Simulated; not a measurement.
# CsF3Ni, a composed functional: a self-consistent calculation at fixed positions

Program: an electronic-structure code (development build), plane waves with its own PAW datasets. The cell is a known structure type with other elements put in, at an estimated volume. It was generated, and needn't be a real material.

## Input

Lengths are in Å, energies in eV and positions fractional. Keys for the starting density, mixing and convergence are left out.

```yaml
crystal:
  lattice:
    - [4.205453, 0.0, 0.0]
    - [0.0, 4.205453, 0.0]
    - [0.0, 0.0, 4.205453]
  atoms:
    - { symbol: Cs, position: [0.0, 0.0, 0.0], spin: 0.0 }
    - { symbol: F, position: [0.0, 0.5, 0.5], spin: 0.0 }
    - { symbol: F, position: [0.5, 0.0, 0.5], spin: 0.0 }
    - { symbol: F, position: [0.5, 0.5, 0.0], spin: 0.0 }
    - { symbol: Ni, position: [0.5, 0.5, 0.5], spin: 2.0 }
kpoints:
  mp_grid: { grid: [4, 4, 4], shift: [0, 0, 0] }
magnetization:
  spin_polarized: true
scf:
  occupations: { method: fermi_dirac }
hamiltonian:
  pseudopotentials: { kind: paw }
  xc:
    exchange: pbe
    correlation: pbe
    exx: { coeff: 0.401, omega: 0.27 }
basis:
  ecutwfc: 420
```

## Result

- Free energy: -13944.7656 eV per cell, -2788.9531 eV per atom (its zero depends on the PAW datasets)
- Energy extrapolated to zero smearing: -13944.7656 eV per cell
- Valence electrons: 48
- k-points at the start of the run: 10
- Spin: collinear
- Total spin moment of the cell: about 2.0 μB

Electrons near each atom are the smooth valence density's integral over a sphere (radii in Å: Cs 1.40, F 0.96, Ni 1.38). The spheres may overlap, only waves up to 11 Å⁻¹ are summed, and the values aren't ionic charges. The spin moments are the program's own, from other spheres that don't overlap.

| Atom | Electrons | Spin moment, μB |
|---|---|---|
| Cs 1 | 6.77 | 0.00 |
| F 2 | 6.77 | 0.04 |
| F 3 | 6.77 | 0.04 |
| F 4 | 6.77 | 0.04 |
| Ni 5 | 17.07 | 1.84 |

Long-wave Fourier components of the smooth valence density, as the integral over the cell of the density times exp(-iG·r), in electrons:

| h k l | d, Å | Re | Im |
|---|---|---|---|
| 0 0 1 | 4.205 | -16.3 | 0.00 |
| 0 1 0 | 4.205 | -16.3 | 0.00 |
| 1 0 0 | 4.205 | -16.3 | 0.00 |
| 0 1 1 | 2.974 | 10.7 | 0.00 |
| 0 1 -1 | 2.974 | 10.7 | 0.00 |
| 1 0 1 | 2.974 | 10.7 | 0.00 |
| 1 0 -1 | 2.974 | 10.7 | 0.00 |
| 1 1 0 | 2.974 | 10.7 | 0.00 |
| 1 -1 0 | 2.974 | 10.7 | 0.00 |
| 1 1 1 | 2.428 | 4.18 | 0.00 |
| 1 1 -1 | 2.428 | 4.18 | 0.00 |
| 1 -1 1 | 2.428 | 4.18 | 0.00 |
| 1 -1 -1 | 2.428 | 4.18 | 0.00 |
| 0 0 2 | 2.103 | 24.5 | 0.00 |

This state isn't known to be the ground state.
